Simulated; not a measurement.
# V4H2C2Cl2O4Pb2, r2SCAN: a self-consistent calculation at fixed positions

Program: an electronic-structure code (development build), plane waves with its own PAW datasets. The cell is a stack of two films. It was generated, and needn't be a real material.

## Input

Lengths are in Å, energies in eV and positions fractional. Keys for the starting density, mixing and convergence are left out.

```yaml
crystal:
  lattice:
    - [4.449717, 0.00352, 0.021213]
    - [0.087523, 3.475021, 0.086254]
    - [0.077982, 0.397606, 16.426859]
  atoms:
    - { symbol: V, position: [0.453711, 0.372392, 0.095769] }
    - { symbol: V, position: [0.484887, 0.738161, 0.220842] }
    - { symbol: V, position: [0.936527, 0.686699, 0.032112] }
    - { symbol: V, position: [0.973731, 0.058659, 0.157049] }
    - { symbol: H, position: [0.198534, 0.032892, 0.063068] }
    - { symbol: H, position: [0.225473, 0.403042, 0.189986] }
    - { symbol: C, position: [0.322916, 0.748133, 0.622947] }
    - { symbol: C, position: [0.052596, 0.476728, 0.622094] }
    - { symbol: Cl, position: [0.347603, 0.435662, 0.887799] }
    - { symbol: Cl, position: [0.012623, 0.782865, 0.35641] }
    - { symbol: O, position: [0.34377, 0.905895, 0.699476] }
    - { symbol: O, position: [0.486795, 0.764068, 0.543683] }
    - { symbol: O, position: [0.033399, 0.304461, 0.543845] }
    - { symbol: O, position: [0.879163, 0.450188, 0.698266] }
    - { symbol: Pb, position: [0.871231, 0.924168, 0.815753] }
    - { symbol: Pb, position: [0.507401, 0.294384, 0.427828] }
kpoints:
  mp_grid: { grid: [4, 5, 2], shift: [0.0, 0.5, 0.5] }
magnetization:
  spin_polarized: false
scf:
  occupations: { method: fermi_dirac }
  lower_state_search: "off"
hamiltonian:
  pseudopotentials: { kind: paw }
  xc: r2scan
basis:
  ecutwfc: 500
```

## Result

- Free energy: -40478.0426 eV per cell, -2529.8777 eV per atom (its zero depends on the PAW datasets)
- Energy extrapolated to zero smearing: -40477.8941 eV per cell
- Valence electrons: 128
- k-points at the start of the run: 20
- Spin: not polarised

Electrons near each atom are the smooth valence density's integral over a sphere (radii in Å: V 1.40, H 0.66, C 1.06, Cl 1.28, O 0.95, Pb 1.40). The spheres may overlap, only waves up to 11 Å⁻¹ are summed, and the values aren't ionic charges.

| Atom | Electrons |
|---|---|
| V 1 | 12.26 |
| V 2 | 12.02 |
| V 3 | 12.00 |
| V 4 | 12.25 |
| H 5 | 0.73 |
| H 6 | 0.74 |
| C 7 | 4.32 |
| C 8 | 4.25 |
| Cl 9 | 6.19 |
| Cl 10 | 6.20 |
| O 11 | 5.70 |
| O 12 | 5.65 |
| O 13 | 5.65 |
| O 14 | 5.67 |
| Pb 15 | 11.74 |
| Pb 16 | 11.74 |

Long-wave Fourier components of the smooth valence density, as its integral over the cell times exp(-iG·r), in electrons:

| h k l | d, Å | Re | Im |
|---|---|---|---|
| 0 0 1 | 16.412 | 7.03 | -8.75 |
| 0 0 2 | 8.206 | -0.97 | -21.7 |
| 0 0 3 | 5.471 | -15.6 | -15.7 |
| 1 0 0 | 4.448 | 1.16 | -2.47 |
| 1 0 1 | 4.302 | 8.18 | 16.4 |
| 1 0 -1 | 4.284 | 11.9 | -6.57 |
| 0 0 4 | 4.103 | -10.2 | -0.59 |
| 1 0 2 | 3.924 | -8.28 | -5.70 |
| 1 0 -2 | 3.897 | 4.56 | 0.23 |
| 0 1 0 | 3.472 | -3.90 | 8.66 |
| 1 0 3 | 3.465 | 15.8 | -5.97 |
| 1 0 -3 | 3.437 | -0.30 | 0.01 |
| 0 1 1 | 3.431 | -0.69 | 5.69 |
| 0 1 -1 | 3.364 | 2.88 | 4.88 |

This state isn't known to be the ground state.
